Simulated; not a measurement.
# Pb2F2Br2Rh3In3Zr3, a composed functional: a self-consistent calculation at fixed positions

Program: an electronic-structure code (development build), plane waves with its own PAW datasets. The cell is a stack of two films. It was generated, and needn't be a real material.

## Input

Lengths are in Å, energies in eV and positions fractional. Keys for the starting density, mixing and convergence are left out.

```yaml
crystal:
  lattice:
    - [3.918881, 0.000648, 0.102991]
    - [-0.001293, -7.67147, 0.186082]
    - [0.271896, -0.246336, 10.504522]
  atoms:
    - { symbol: Pb, position: [0.983153, 0.789237, 0.305184] }
    - { symbol: Pb, position: [0.503358, 0.200733, 0.380551] }
    - { symbol: F, position: [0.554995, 0.916722, 0.250717] }
    - { symbol: F, position: [0.983145, 0.789376, 0.051199] }
    - { symbol: Br, position: [0.973996, 0.171424, 0.110664] }
    - { symbol: Br, position: [0.481597, 0.533045, 0.178321] }
    - { symbol: Rh, position: [0.273644, 0.892206, 0.690356] }
    - { symbol: Rh, position: [0.252025, 0.381771, 0.857567] }
    - { symbol: Rh, position: [0.708206, 0.358473, 0.526651] }
    - { symbol: In, position: [0.214039, 0.237737, 0.637878] }
    - { symbol: In, position: [0.238946, 0.772265, 0.896589] }
    - { symbol: In, position: [0.254096, 0.604474, 0.530346] }
    - { symbol: Zr, position: [0.748074, 0.084775, 0.815921] }
    - { symbol: Zr, position: [0.7656, 0.579486, 0.736105] }
    - { symbol: Zr, position: [0.733381, 0.964934, 0.532872] }
kpoints:
  mp_grid: { grid: [5, 3, 2], shift: [0.5, 0.0, 0.5] }
magnetization:
  spin_polarized: false
scf:
  occupations: { method: methfessel_paxton, width: 0.1143 }
  lower_state_search: "off"
hamiltonian:
  pseudopotentials: { kind: paw }
  xc: { exchange: r2scan, correlation: pbe }
basis:
  ecutwfc: 500
```

## Result

- Free energy: -79702.4394 eV per cell, -5313.4960 eV per atom (its zero depends on the PAW datasets)
- Energy extrapolated to zero smearing: -79702.4402 eV per cell
- Valence electrons: 182
- k-points at the start of the run: 15
- Spin: not polarised

Electrons near each atom are the smooth valence density's integral over a sphere (radii in Å: Pb 1.40, F 0.96, Br 1.40, Rh 1.40, In 1.40, Zr 1.40). The spheres may overlap, only waves up to 11 Å⁻¹ are summed, and the values aren't ionic charges.

| Atom | Electrons |
|---|---|
| Pb 1 | 11.98 |
| Pb 2 | 12.43 |
| F 3 | 6.78 |
| F 4 | 6.79 |
| Br 5 | 6.04 |
| Br 6 | 6.04 |
| Rh 7 | 16.75 |
| Rh 8 | 16.19 |
| Rh 9 | 17.01 |
| In 10 | 12.06 |
| In 11 | 11.98 |
| In 12 | 11.66 |
| Zr 13 | 9.88 |
| Zr 14 | 9.99 |
| Zr 15 | 10.32 |

Long-wave Fourier components of the smooth valence density, as its integral over the cell times exp(-iG·r), in electrons:

| h k l | d, Å | Re | Im |
|---|---|---|---|
| 0 0 1 | 10.485 | -29.2 | 33.0 |
| 0 1 0 | 7.665 | 5.25 | 1.92 |
| 0 1 1 | 6.333 | 6.97 | 7.32 |
| 0 1 -1 | 6.052 | -7.44 | 19.8 |
| 0 0 2 | 5.242 | -7.37 | 1.03 |
| 0 1 2 | 4.427 | -10.9 | -14.2 |
| 0 1 -2 | 4.234 | -16.1 | -8.90 |
| 1 0 0 | 3.915 | -2.90 | -13.6 |
| 0 2 0 | 3.833 | -16.0 | 22.3 |
| 1 0 1 | 3.732 | 35.4 | -9.92 |
| 0 2 1 | 3.656 | -11.3 | 8.29 |
| 1 0 -1 | 3.606 | -6.44 | -14.6 |
| 0 2 -1 | 3.545 | 4.15 | -9.30 |
| 0 0 3 | 3.495 | -13.4 | 13.6 |

This state isn't known to be the ground state.
